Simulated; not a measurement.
# Cd2Se, PBE: a self-consistent calculation at fixed positions

Program: an electronic-structure code (development build), plane waves with its own PAW datasets. The cell is a crystal's, with a point defect. It was generated, and needn't be a real material.

## Input

Lengths are in Å, energies in eV and positions fractional. Keys for the starting density, mixing and convergence are left out.

```yaml
crystal:
  lattice:
    - [2.230308, 3.751779, 0.065051]
    - [-2.181875, 3.723816, 0.118887]
    - [-0.087786, 0.173165, 6.673174]
  atoms:
    - { symbol: Cd, position: [0.3205, 0.360957, 0.980098] }
    - { symbol: Cd, position: [0.638073, 0.741185, 0.49851] }
    - { symbol: Se, position: [0.679894, 0.689611, 0.869342] }
kpoints:
  mp_grid: { grid: [5, 5, 3], shift: [0.0, 0.5, 0.5] }
magnetization:
  spin_polarized: false
scf:
  occupations: { method: fermi_dirac }
  lower_state_search: "off"
hamiltonian:
  pseudopotentials: { kind: paw }
  xc: pbe
basis:
  ecutwfc: 420
```

## Result

- Free energy: -21977.7051 eV per cell, -7325.9017 eV per atom (its zero depends on the PAW datasets)
- Energy extrapolated to zero smearing: -21977.6939 eV per cell
- Valence electrons: 56
- k-points at the start of the run: 38
- Spin: not polarised

Electrons near each atom are the smooth valence density's integral over a sphere (radii in Å: Cd 1.40, Se 1.40). The spheres may overlap, only waves up to 11 Å⁻¹ are summed, and the values aren't ionic charges.

| Atom | Electrons |
|---|---|
| Cd 1 | 18.67 |
| Cd 2 | 18.65 |
| Se 3 | 15.14 |

Long-wave Fourier components of the smooth valence density, as its integral over the cell times exp(-iG·r), in electrons:

| h k l | d, Å | Re | Im |
|---|---|---|---|
| 0 0 1 | 6.665 | 9.78 | 12.7 |
| 1 0 0 | 3.821 | -21.9 | 9.17 |
| 0 1 0 | 3.775 | -15.2 | 15.1 |
| 1 1 0 | 3.734 | -25.8 | -5.71 |
| 0 1 1 | 3.354 | -17.7 | -22.2 |
| 0 0 2 | 3.333 | 27.3 | 15.5 |
| 1 1 1 | 3.330 | 3.57 | 10.5 |
| 1 0 1 | 3.320 | -6.13 | -20.8 |
| 1 0 -1 | 3.310 | 5.77 | -12.3 |
| 0 1 -1 | 3.220 | -4.81 | -13.3 |
| 1 1 -1 | 3.189 | -5.26 | 22.8 |
| 0 1 2 | 2.560 | -14.7 | -3.13 |
| 1 1 2 | 2.551 | -8.50 | -5.15 |
| 1 0 2 | 2.516 | -18.3 | -7.48 |

This state isn't known to be the ground state.
